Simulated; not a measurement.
# F6KSnN, a composed functional: a self-consistent calculation at fixed positions

Program: an electronic-structure code (development build), plane waves with its own PAW datasets. The cell is a crystal's, with a point defect. It was generated, and needn't be a real material.

## Input

Lengths are in Å, energies in eV and positions fractional. Keys for the starting density, mixing and convergence are left out.

```yaml
crystal:
  lattice:
    - [2.789395, 4.869943, -0.023549]
    - [-2.681764, 4.807803, -0.024413]
    - [-2.716866, 1.557018, 4.866441]
  atoms:
    - { symbol: F, position: [0.422554, 0.556237, 0.257198] }
    - { symbol: F, position: [0.016949, 0.187385, 0.245789] }
    - { symbol: F, position: [0.80976, 0.779064, 0.248986] }
    - { symbol: F, position: [0.587335, 0.427902, 0.755904] }
    - { symbol: F, position: [0.972772, 0.821623, 0.755953] }
    - { symbol: F, position: [0.178285, 0.233467, 0.744112] }
    - { symbol: K, position: [0.49367, 0.999806, 0.497406] }
    - { symbol: Sn, position: [0.996795, 0.001782, 0.997938] }
    - { symbol: "N", position: [0.18003, 0.678471, 0.492976] }
kpoints:
  mp_grid: { grid: [4, 5, 4], shift: [0.5, 0.0, 0.5] }
magnetization:
  spin_polarized: false
scf:
  occupations: { method: gaussian, width: 0.1439 }
  lower_state_search: "off"
hamiltonian:
  pseudopotentials: { kind: paw }
  xc: { exchange: r2scan, correlation: pbe }
total_charge: -1
basis:
  ecutwfc: 500
```

## Result

- Free energy: -12814.6368 eV per cell, -1423.8485 eV per atom (its zero depends on the PAW datasets)
- Energy extrapolated to zero smearing: -12814.5980 eV per cell
- Valence electrons: 71
- k-points at the start of the run: 40
- Spin: not polarised

Electrons near each atom are the smooth valence density's integral over a sphere (radii in Å: F 0.96, K 1.40, Sn 1.40, N 1.02). The spheres may overlap, only waves up to 11 Å⁻¹ are summed, and the values aren't ionic charges.

| Atom | Electrons |
|---|---|
| F 1 | 6.72 |
| F 2 | 6.74 |
| F 3 | 6.75 |
| F 4 | 6.75 |
| F 5 | 6.73 |
| F 6 | 6.73 |
| K 7 | 7.95 |
| Sn 8 | 12.33 |
| N 9 | 4.26 |

Long-wave Fourier components of the smooth valence density, as its integral over the cell times exp(-iG·r), in electrons:

| h k l | d, Å | Re | Im |
|---|---|---|---|
| 0 0 1 | 4.875 | -0.25 | -0.26 |
| 1 1 0 | 4.607 | 11.6 | 3.23 |
| 1 0 0 | 4.562 | 12.2 | -2.82 |
| 0 1 1 | 4.482 | 11.8 | -3.52 |
| 1 0 -1 | 4.026 | 11.3 | 3.87 |
| 1 1 1 | 4.016 | 9.91 | -2.39 |
| 0 1 0 | 3.973 | 9.68 | 2.57 |
| 1 1 -1 | 2.931 | 14.4 | -2.02 |
| 1 0 1 | 2.904 | 14.7 | 4.11 |
| 0 1 2 | 2.882 | 14.0 | 2.73 |
| 2 1 0 | 2.806 | -0.46 | -0.32 |
| 1 2 1 | 2.751 | 3.09 | 0.25 |
| 1 -1 -1 | 2.735 | 0.86 | -0.01 |
| 1 0 -2 | 2.504 | -1.37 | -2.55 |

This state isn't known to be the ground state.
